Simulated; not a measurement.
# Ag2BiP, a composed functional: a self-consistent calculation at fixed positions

Program: an electronic-structure code (development build), plane waves with its own PAW datasets. The cell is a known structure type with other elements put in, then strained and with its atoms displaced. It was generated, and needn't be a real material.

## Input

Lengths are in Å, energies in eV and positions fractional. Keys for the starting density, mixing and convergence are left out.

```yaml
crystal:
  lattice:
    - [0.0, 3.417318, 3.416884]
    - [3.417973, -0.000405, 3.417289]
    - [3.417699, 3.417448, -0.00013]
  atoms:
    - { symbol: Ag, position: [0.198036, 0.2287, 0.321679] }
    - { symbol: Ag, position: [0.85874, 0.759982, 0.641039] }
    - { symbol: Bi, position: [0.999058, 0.00896, 0.982257] }
    - { symbol: P, position: [0.394348, 0.559502, 0.518555] }
kpoints:
  mp_grid: { grid: [5, 5, 5], shift: [0.0, 0.0, 0.0] }
magnetization:
  spin_polarized: false
scf:
  occupations: { method: fermi_dirac }
  lower_state_search: "off"
hamiltonian:
  pseudopotentials: { kind: paw }
  xc: { exchange: r2scan, correlation: pbe }
basis:
  ecutwfc: 500
```

## Result

- Free energy: -28372.3167 eV per cell, -7093.0792 eV per atom (its zero depends on the PAW datasets)
- Energy extrapolated to zero smearing: -28372.2886 eV per cell
- Valence electrons: 58
- k-points at the start of the run: 63
- Spin: not polarised

Electrons near each atom are the smooth valence density's integral over a sphere (radii in Å: Ag 1.40, Bi 1.40, P 1.39). The spheres may overlap, only waves up to 11 Å⁻¹ are summed, and the values aren't ionic charges.

| Atom | Electrons |
|---|---|
| Ag 1 | 18.15 |
| Ag 2 | 18.41 |
| Bi 3 | 12.92 |
| P 4 | 4.64 |

Long-wave Fourier components of the smooth valence density, as its integral over the cell times exp(-iG·r), in electrons:

| h k l | d, Å | Re | Im |
|---|---|---|---|
| 0 1 0 | 3.947 | 10.3 | 0.51 |
| 0 0 1 | 3.946 | -8.60 | -0.45 |
| 1 1 1 | 3.946 | 6.20 | 0.20 |
| 1 0 0 | 3.946 | 21.9 | -4.22 |
| 0 1 1 | 3.418 | -13.2 | -4.29 |
| 1 0 1 | 3.418 | -16.5 | 3.94 |
| 1 1 0 | 3.417 | -11.2 | 3.40 |
| 1 -1 0 | 2.417 | 25.2 | -3.00 |
| 0 1 -1 | 2.417 | 23.2 | -2.51 |
| 1 2 1 | 2.417 | 27.7 | 0.07 |
| 1 1 2 | 2.417 | 24.7 | 2.69 |
| 1 0 -1 | 2.416 | 16.0 | -2.93 |
| 2 1 1 | 2.416 | 24.1 | -2.63 |
| 0 2 1 | 2.061 | 10.7 | 1.52 |

This state isn't known to be the ground state.
